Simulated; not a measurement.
# Bi2Cd2H2S4, PBE: a self-consistent calculation at fixed positions

Program: an electronic-structure code (development build), plane waves with its own PAW datasets. The cell is a known structure type with other elements put in, then strained and with its atoms displaced. It was generated, and needn't be a real material.

## Input

Lengths are in Å, energies in eV and positions fractional. Keys for the starting density, mixing and convergence are left out.

```yaml
crystal:
  lattice:
    - [-0.002807, 3.739443, -0.003589]
    - [6.098344, -1.874295, 0.003808]
    - [0.136753, 0.00862, -9.092379]
  atoms:
    - { symbol: Bi, position: [0.286636, 0.584133, 0.312889] }
    - { symbol: Bi, position: [0.679369, 0.430571, 0.690435] }
    - { symbol: Cd, position: [0.986297, 0.997344, 0.500599] }
    - { symbol: Cd, position: [0.993859, 0.002413, 0.004489] }
    - { symbol: H, position: [0.364825, 0.724279, 0.921756] }
    - { symbol: H, position: [0.648413, 0.281957, 0.07532] }
    - { symbol: S, position: [0.928436, 0.841459, 0.254811] }
    - { symbol: S, position: [0.075706, 0.154523, 0.731142] }
    - { symbol: S, position: [0.354026, 0.707294, 0.56921] }
    - { symbol: S, position: [0.648545, 0.28413, 0.442659] }
kpoints:
  mp_grid: { grid: [5, 3, 2], shift: [0.5, 0.0, 0.0] }
magnetization:
  spin_polarized: false
scf:
  occupations: { method: fermi_dirac }
  lower_state_search: "off"
hamiltonian:
  pseudopotentials: { kind: paw }
  xc: pbe
basis:
  ecutwfc: 420
```

## Result

- Free energy: -44939.7471 eV per cell, -4493.9747 eV per atom (its zero depends on the PAW datasets)
- Energy extrapolated to zero smearing: -44939.7465 eV per cell
- Valence electrons: 96
- k-points at the start of the run: 16
- Spin: not polarised

Electrons near each atom are the smooth valence density's integral over a sphere (radii in Å: Bi 1.40, Cd 1.40, H 0.66, S 1.32). The spheres may overlap, only waves up to 11 Å⁻¹ are summed, and the values aren't ionic charges.

| Atom | Electrons |
|---|---|
| Bi 1 | 12.90 |
| Bi 2 | 12.92 |
| Cd 3 | 19.01 |
| Cd 4 | 18.53 |
| H 5 | 0.53 |
| H 6 | 0.53 |
| S 7 | 5.58 |
| S 8 | 5.57 |
| S 9 | 5.52 |
| S 10 | 5.50 |

Long-wave Fourier components of the smooth valence density, as its integral over the cell times exp(-iG·r), in electrons:

| h k l | d, Å | Re | Im |
|---|---|---|---|
| 0 0 1 | 9.092 | -19.4 | 0.02 |
| 0 1 0 | 6.096 | 16.4 | 1.01 |
| 0 1 1 | 5.098 | 22.0 | -1.47 |
| 0 1 -1 | 5.029 | -4.12 | 0.54 |
| 0 0 2 | 4.546 | 16.0 | -1.87 |
| 0 1 2 | 3.670 | 33.4 | -1.97 |
| 0 1 -2 | 3.619 | 40.2 | 0.13 |
| 1 -1 0 | 3.577 | 27.5 | 1.44 |
| 1 0 0 | 3.574 | 24.5 | 1.21 |
| 1 0 1 | 3.333 | -5.62 | -2.42 |
| 1 -1 -1 | 3.331 | -7.09 | -2.45 |
| 1 -1 1 | 3.325 | 13.4 | 1.61 |
| 1 0 -1 | 3.319 | 14.0 | 1.98 |
| 0 2 0 | 3.048 | 27.9 | -1.06 |

This state isn't known to be the ground state.
